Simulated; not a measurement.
# Tl3PS3, B3LYP: a self-consistent calculation at fixed positions

Program: an electronic-structure code (development build), plane waves with its own PAW datasets. The cell is a known structure type with other elements put in, then strained and with its atoms displaced. It was generated, and needn't be a real material.

## Input

Lengths are in Å, energies in eV and positions fractional. Keys for the starting density, mixing and convergence are left out.

```yaml
crystal:
  lattice:
    - [5.972981, -0.034094, -0.043079]
    - [-1.666139, 5.781886, 0.055032]
    - [-1.65939, -2.123274, 5.355859]
  atoms:
    - { symbol: Tl, position: [0.002242, 0.961283, 0.569837] }
    - { symbol: Tl, position: [0.591197, 0.9586, 0.956638] }
    - { symbol: Tl, position: [0.966107, 0.588509, 0.983356] }
    - { symbol: P, position: [0.439955, 0.4408, 0.442798] }
    - { symbol: S, position: [0.416077, 0.445399, 0.055067] }
    - { symbol: S, position: [0.109431, 0.451481, 0.483855] }
    - { symbol: S, position: [0.408619, 0.08302, 0.425675] }
kpoints:
  mp_grid: { grid: [2, 2, 2], shift: [0, 0, 0] }
magnetization:
  spin_polarized: false
scf:
  occupations: { method: fermi_dirac, width: 0.0125 }
hamiltonian:
  pseudopotentials: { kind: paw }
  xc: b3lyp
basis:
  ecutwfc: 420
```

## Result

The hybrid ran on the mesh above. Its free energy and density were then corrected to a 4×4×4 mesh, by adding the change that a BLYP run showed between the two meshes.

- Free energy: -37860.6844 eV per cell, -5408.6692 eV per atom (its zero depends on the PAW datasets)
- Valence electrons: 62
- k-points at the start of the run: 8
- Spin: not polarised

Electrons near each atom are the smooth valence density's integral over a sphere (radii in Å: Tl 1.40, P 1.39, S 1.32). The spheres may overlap, only waves up to 11 Å⁻¹ are summed, and the values aren't ionic charges.

| Atom | Electrons |
|---|---|
| Tl 1 | 11.21 |
| Tl 2 | 11.14 |
| Tl 3 | 11.17 |
| P 4 | 4.87 |
| S 5 | 5.26 |
| S 6 | 5.43 |
| S 7 | 5.44 |

Long-wave Fourier components of the smooth valence density, as its integral over the cell times exp(-iG·r), in electrons:

| h k l | d, Å | Re | Im |
|---|---|---|---|
| 0 1 0 | 5.377 | 3.04 | 4.01 |
| 0 0 1 | 5.359 | 3.06 | 2.84 |
| 1 0 0 | 5.298 | 4.05 | -1.48 |
| 1 -1 0 | 4.800 | -0.93 | -1.48 |
| 1 0 -1 | 4.789 | -4.01 | 4.56 |
| 0 1 -1 | 4.759 | -3.85 | 1.48 |
| 1 -1 -1 | 3.612 | -13.0 | 2.17 |
| 1 1 -1 | 3.541 | -15.1 | 2.35 |
| 1 -1 1 | 3.540 | -14.9 | 2.77 |
| 0 1 1 | 3.250 | -9.51 | 11.1 |
| 1 1 0 | 3.210 | -9.28 | 10.9 |
| 1 0 1 | 3.206 | -9.20 | 12.5 |
| 1 -2 0 | 2.882 | 1.26 | 5.09 |
| 1 0 -2 | 2.872 | 4.90 | 8.01 |

This state isn't known to be the ground state.
